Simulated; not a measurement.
# Si, PBE: a self-consistent calculation at fixed positions

Program: an electronic-structure code (development build), plane waves with its own PAW datasets. The system is an isolated atom, molecule or cluster in a periodic box.

## Input

Lengths are in Å, energies in eV and positions fractional. Keys for the starting density, mixing and convergence are left out.

```yaml
crystal:
  lattice:
    - [10.592554, 0.0, 0.0]
    - [0.0, 10.592554, 0.0]
    - [0.0, 0.0, 10.592554]
  atoms:
    - { symbol: Si, position: [0.5, 0.5, 0.5], spin: 2.0 }
kpoints:
  mp_grid: { grid: [1, 1, 1], shift: [0.0, 0.0, 0.0] }
magnetization:
  spin_polarized: true
scf:
  occupations: { method: gaussian, width: 0.0515 }
hamiltonian:
  pseudopotentials: { kind: paw }
  xc: pbe
basis:
  ecutwfc: 420
```

## Result

- Free energy: -631.2519 eV per cell, -631.2519 eV per atom (its zero depends on the PAW datasets)
- Energy extrapolated to zero smearing: -631.2518 eV per cell
- Valence electrons: 4
- k-points at the start of the run: 1 (the crystal's symmetry wasn't imposed)
- Spin: collinear
- Total spin moment of the cell: about 2.0 μB

Electrons near each atom are the smooth valence density's integral over a sphere (radii in Å: Si 1.40). The spheres may overlap, only waves up to 11 Å⁻¹ are summed, and the values aren't ionic charges. The spin moments are the program's own, from other spheres that don't overlap.

| Atom | Electrons | Spin moment, μB |
|---|---|---|
| Si 1 | 2.56 | 2.00 |

Long-wave Fourier components of the smooth valence density, as its integral over the cell times exp(-iG·r), in electrons:

| h k l | d, Å | Re | Im |
|---|---|---|---|
| 0 0 1 | 10.593 | -3.55 | 0.00 |
| 0 1 0 | 10.593 | -3.55 | 0.00 |
| 1 0 0 | 10.593 | -3.55 | 0.00 |
| 0 1 1 | 7.490 | 3.08 | 0.00 |
| 0 1 -1 | 7.490 | 3.25 | 0.00 |
| 1 0 1 | 7.490 | 3.08 | 0.00 |
| 1 0 -1 | 7.490 | 3.25 | 0.00 |
| 1 1 0 | 7.490 | 3.25 | 0.00 |
| 1 -1 0 | 7.490 | 3.08 | 0.00 |
| 1 1 1 | 6.116 | -2.75 | 0.00 |
| 1 1 -1 | 6.116 | -3.06 | 0.00 |
| 1 -1 1 | 6.116 | -2.75 | 0.00 |
| 1 -1 -1 | 6.116 | -2.75 | 0.00 |
| 0 0 2 | 5.296 | 2.52 | 0.00 |

This state isn't known to be the ground state.
